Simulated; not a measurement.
# Pb2I4, r2SCAN: a self-consistent calculation at fixed positions

Program: an electronic-structure code (development build), plane waves with its own PAW datasets. The cell is strained, with displaced atoms. It was generated, and needn't be a real material.

## Input

Lengths are in Å, energies in eV and positions fractional. Keys for the starting density, mixing and convergence are left out.

```yaml
crystal:
  lattice:
    - [4.507766, -0.092548, -0.037017]
    - [-2.334032, 4.220841, 0.005322]
    - [-0.113382, -0.046639, 14.111053]
  atoms:
    - { symbol: Pb, position: [0.321021, 0.680137, 0.003957] }
    - { symbol: Pb, position: [0.721693, 0.403301, 0.497047] }
    - { symbol: I, position: [0.380752, 0.710014, 0.356874] }
    - { symbol: I, position: [0.687563, 0.350902, 0.86034] }
    - { symbol: I, position: [0.000229, 0.040763, 0.650236] }
    - { symbol: I, position: [0.002905, 0.003054, 0.115363] }
kpoints:
  mp_grid: { grid: [5, 4, 2], shift: [0.5, 0.5, 0.5] }
magnetization:
  spin_polarized: false
scf:
  occupations: { method: fermi_dirac }
  lower_state_search: "off"
hamiltonian:
  pseudopotentials: { kind: paw }
  xc: r2scan
basis:
  ecutwfc: 500
```

## Result

- Free energy: -53957.8951 eV per cell, -8992.9825 eV per atom (its zero depends on the PAW datasets)
- Energy extrapolated to zero smearing: -53957.8951 eV per cell
- Valence electrons: 96
- k-points at the start of the run: 20
- Spin: not polarised

Electrons near each atom are the smooth valence density's integral over a sphere (radii in Å: Pb 1.40, I 1.40). The spheres may overlap, only waves up to 11 Å⁻¹ are summed, and the values aren't ionic charges.

| Atom | Electrons |
|---|---|
| Pb 1 | 11.83 |
| Pb 2 | 11.74 |
| I 3 | 15.06 |
| I 4 | 15.07 |
| I 5 | 15.03 |
| I 6 | 15.12 |

Long-wave Fourier components of the smooth valence density, as the integral over the cell of the density times exp(-iG·r), in electrons:

| h k l | d, Å | Re | Im |
|---|---|---|---|
| 0 0 1 | 14.109 | 2.97 | 1.67 |
| 0 0 2 | 7.055 | 14.9 | 0.11 |
| 0 0 3 | 4.703 | 5.66 | -7.43 |
| 0 1 0 | 4.172 | 2.31 | 1.84 |
| 1 -1 0 | 4.032 | 2.24 | 2.20 |
| 0 1 -1 | 4.008 | -16.5 | 3.14 |
| 0 1 1 | 3.993 | 22.7 | 0.11 |
| 1 0 0 | 3.900 | 5.20 | 3.49 |
| 1 -1 -1 | 3.888 | -14.2 | -1.06 |
| 1 -1 1 | 3.865 | 13.7 | 1.67 |
| 1 0 -1 | 3.776 | 17.3 | -10.2 |
| 1 0 1 | 3.742 | -12.8 | 0.24 |
| 0 1 -2 | 3.602 | -6.81 | 35.0 |
| 0 1 2 | 3.580 | -15.1 | -28.9 |

This state isn't known to be the ground state.
